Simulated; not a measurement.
# Cd4Sn4Cs4, revPBE: a self-consistent calculation at fixed positions

Program: an electronic-structure code (development build), plane waves with its own PAW datasets. The cell is a known structure type with other elements put in, at an estimated volume. It was generated, and needn't be a real material.

## Input

Lengths are in Å, energies in eV and positions fractional. Keys for the starting density, mixing and convergence are left out.

```yaml
crystal:
  lattice:
    - [8.708047, 0.0, 0.0]
    - [0.0, 5.139081, 0.0]
    - [0.0, 0.0, 9.245978]
  atoms:
    - { symbol: Cd, position: [0.3498, 0.75, 0.0745] }
    - { symbol: Cd, position: [0.1502, 0.25, 0.5745] }
    - { symbol: Cd, position: [0.8498, 0.75, 0.4255] }
    - { symbol: Cd, position: [0.6502, 0.25, 0.9255] }
    - { symbol: Sn, position: [0.7209, 0.75, 0.1092] }
    - { symbol: Sn, position: [0.7791, 0.25, 0.6092] }
    - { symbol: Sn, position: [0.2209, 0.75, 0.3908] }
    - { symbol: Sn, position: [0.2791, 0.25, 0.8908] }
    - { symbol: Cs, position: [0.4839, 0.75, 0.6732] }
    - { symbol: Cs, position: [0.0161, 0.25, 0.1732] }
    - { symbol: Cs, position: [0.9839, 0.75, 0.8268] }
    - { symbol: Cs, position: [0.5161, 0.25, 0.3268] }
kpoints:
  mp_grid: { grid: [2, 4, 2], shift: [0.5, 0.5, 0.0] }
magnetization:
  spin_polarized: false
scf:
  occupations: { method: fermi_dirac }
  lower_state_search: "off"
hamiltonian:
  pseudopotentials: { kind: paw }
  xc: revpbe
basis:
  ecutwfc: 420
```

## Result

- Free energy: -79872.5790 eV per cell, -6656.0483 eV per atom (its zero depends on the PAW datasets)
- Energy extrapolated to zero smearing: -79872.3814 eV per cell
- Valence electrons: 172
- k-points at the start of the run: 4
- Spin: not polarised

Electrons near each atom are the smooth valence density's integral over a sphere (radii in Å: Cd 1.40, Sn 1.40, Cs 1.40). The spheres may overlap, only waves up to 11 Å⁻¹ are summed, and the values aren't ionic charges.

| Atom | Electrons |
|---|---|
| Cd 1 | 18.65 |
| Cd 2 | 18.65 |
| Cd 3 | 18.65 |
| Cd 4 | 18.65 |
| Sn 5 | 12.18 |
| Sn 6 | 12.18 |
| Sn 7 | 12.18 |
| Sn 8 | 12.18 |
| Cs 9 | 6.73 |
| Cs 10 | 6.73 |
| Cs 11 | 6.73 |
| Cs 12 | 6.73 |

Long-wave Fourier components of the smooth valence density, as its integral over the cell times exp(-iG·r), in electrons:

| h k l | d, Å | Re | Im |
|---|---|---|---|
| 1 0 1 | 6.339 | -32.3 | 0.00 |
| 1 0 -1 | 6.339 | -32.3 | 0.00 |
| 0 0 2 | 4.623 | 35.7 | 0.00 |
| 0 1 1 | 4.492 | 38.2 | 0.00 |
| 0 1 -1 | 4.492 | -38.2 | 0.00 |
| 2 0 0 | 4.354 | -39.7 | 0.00 |
| 1 0 2 | 4.083 | -3.73 | 0.00 |
| 1 0 -2 | 4.083 | 3.73 | 0.00 |
| 1 1 1 | 3.992 | 14.1 | 0.00 |
| 1 1 -1 | 3.992 | 14.1 | 0.00 |
| 1 -1 1 | 3.992 | -14.1 | 0.00 |
| 1 -1 -1 | 3.992 | -14.1 | 0.00 |
| 2 0 1 | 3.939 | 14.6 | 0.00 |
| 2 0 -1 | 3.939 | -14.6 | 0.00 |

This state isn't known to be the ground state.
